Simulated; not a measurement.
# Se8P2Cu6Sr4Zn2Si2O8, a composed functional: a self-consistent calculation at fixed positions

Program: an electronic-structure code (development build), plane waves with its own PAW datasets. The cell is a stack of two films. It was generated, and needn't be a real material.

## Input

Lengths are in Å, energies in eV and positions fractional. Keys for the starting density, mixing and convergence are left out.

```yaml
crystal:
  lattice:
    - [6.058718, -0.009216, -0.027436]
    - [0.011223, -7.484334, 0.012516]
    - [-0.054404, -0.02038, 12.573632]
  atoms:
    - { symbol: Se, position: [0.353844, 0.773381, 0.193259] }
    - { symbol: Se, position: [0.985648, 0.270004, 0.461738] }
    - { symbol: P, position: [0.344391, 0.766996, 0.376711] }
    - { symbol: P, position: [0.974286, 0.269714, 0.102334] }
    - { symbol: Se, position: [0.029584, 0.782506, 0.449906] }
    - { symbol: Se, position: [0.29479, 0.273384, 0.170567] }
    - { symbol: Cu, position: [0.84135, 0.522871, 0.377478], spin: 1.0 }
    - { symbol: Cu, position: [0.476004, 0.512566, 0.096984], spin: 1.0 }
    - { symbol: Cu, position: [0.843543, 0.010336, 0.372807], spin: 1.0 }
    - { symbol: Cu, position: [0.485228, 0.029152, 0.087649], spin: 1.0 }
    - { symbol: Se, position: [0.834736, 0.511722, 0.162295] }
    - { symbol: Se, position: [0.497939, 0.53371, 0.447904] }
    - { symbol: Se, position: [0.83793, 0.029649, 0.165752] }
    - { symbol: Se, position: [0.496992, 0.004895, 0.448788] }
    - { symbol: Cu, position: [0.017521, 0.775421, 0.107319], spin: 1.0 }
    - { symbol: Cu, position: [0.308371, 0.271893, 0.380261], spin: 1.0 }
    - { symbol: Sr, position: [0.787802, 0.837421, 0.920067] }
    - { symbol: Sr, position: [0.389774, 0.350181, 0.710774] }
    - { symbol: Sr, position: [0.268384, 0.61387, 0.916545] }
    - { symbol: Sr, position: [0.909864, 0.119263, 0.704548] }
    - { symbol: Zn, position: [0.294596, 0.104847, 0.919252] }
    - { symbol: Zn, position: [0.89636, 0.614781, 0.71631] }
    - { symbol: Si, position: [0.779362, 0.350663, 0.914539] }
    - { symbol: Si, position: [0.413281, 0.845371, 0.708782] }
    - { symbol: O, position: [0.695168, 0.824262, 0.679314] }
    - { symbol: O, position: [0.487997, 0.330977, 0.888845] }
    - { symbol: O, position: [0.241801, 0.665611, 0.684453] }
    - { symbol: O, position: [0.930705, 0.169239, 0.893435] }
    - { symbol: O, position: [0.321145, 0.027141, 0.650826] }
    - { symbol: O, position: [0.879167, 0.542279, 0.86361] }
    - { symbol: O, position: [0.794151, 0.382466, 0.632488] }
    - { symbol: O, position: [0.403172, 0.88447, 0.83527] }
kpoints:
  mp_grid: { grid: [3, 3, 2], shift: [0.5, 0.0, 0.0] }
magnetization:
  spin_polarized: true
scf:
  occupations: { method: cold, width: 0.0131 }
hamiltonian:
  pseudopotentials: { kind: paw }
  xc: { exchange: r2scan, correlation: pbe }
basis:
  ecutwfc: 500
```

## Result

- Free energy: -111830.7991 eV per cell, -3494.7125 eV per atom (its zero depends on the PAW datasets)
- Energy extrapolated to zero smearing: -111830.7992 eV per cell
- Valence electrons: 372
- k-points at the start of the run: 10
- Spin: collinear

Electrons near each atom are the smooth valence density's integral over a sphere (radii in Å: Se 1.40, P 1.39, Cu 1.40, Sr 1.40, Zn 1.40, Si 1.40, O 0.95). The spheres may overlap, only waves up to 11 Å⁻¹ are summed, and the values aren't ionic charges. The spin moments are the program's own, from other spheres that don't overlap.

| Atom | Electrons | Spin moment, μB |
|---|---|---|
| Se 1 | 15.30 | 0.00 |
| Se 2 | 15.21 | -0.05 |
| P 3 | 5.16 | 0.00 |
| P 4 | 5.25 | 0.00 |
| Se 5 | 15.37 | -0.02 |
| Se 6 | 15.41 | 0.00 |
| Cu 7 | 18.64 | -0.05 |
| Cu 8 | 18.75 | 0.00 |
| Cu 9 | 18.74 | -0.05 |
| Cu 10 | 18.68 | 0.00 |
| Se 11 | 15.36 | 0.00 |
| Se 12 | 15.31 | -0.01 |
| Se 13 | 15.40 | 0.00 |
| Se 14 | 15.24 | -0.03 |
| Cu 15 | 18.77 | 0.00 |
| Cu 16 | 18.63 | -0.07 |
| Sr 17 | 8.12 | 0.00 |
| Sr 18 | 8.09 | 0.00 |
| Sr 19 | 8.15 | 0.00 |
| Sr 20 | 8.18 | 0.00 |
| Zn 21 | 11.23 | 0.00 |
| Zn 22 | 11.45 | 0.00 |
| Si 23 | 5.21 | -0.01 |
| Si 24 | 6.41 | 0.00 |
| O 25 | 5.75 | 0.00 |
| O 26 | 5.77 | -0.01 |
| O 27 | 5.76 | 0.00 |
| O 28 | 5.83 | 0.00 |
| O 29 | 5.81 | 0.00 |
| O 30 | 5.88 | 0.00 |
| O 31 | 5.60 | 0.00 |
| O 32 | 5.90 | 0.00 |

Long-wave Fourier components of the smooth valence density, as its integral over the cell times exp(-iG·r), in electrons:

| h k l | d, Å | Re | Im |
|---|---|---|---|
| 0 0 1 | 12.573 | 0.45 | -64.1 |
| 0 1 0 | 7.484 | 1.01 | 1.51 |
| 0 1 1 | 6.441 | 3.27 | 8.77 |
| 0 1 -1 | 6.422 | 7.77 | 14.0 |
| 0 0 2 | 6.287 | 14.3 | 2.15 |
| 1 0 0 | 6.059 | 0.63 | 0.92 |
| 1 0 -1 | 5.477 | -20.2 | -14.2 |
| 1 0 1 | 5.439 | -19.0 | -12.9 |
| 0 1 2 | 4.822 | 28.2 | -5.57 |
| 0 1 -2 | 4.806 | -13.5 | -9.46 |
| 1 1 0 | 4.716 | -16.8 | 7.75 |
| 1 -1 0 | 4.702 | 9.15 | -21.8 |
| 1 1 -1 | 4.423 | -10.2 | 16.2 |
| 1 -1 -1 | 4.417 | -4.30 | 3.23 |

This state isn't known to be the ground state.
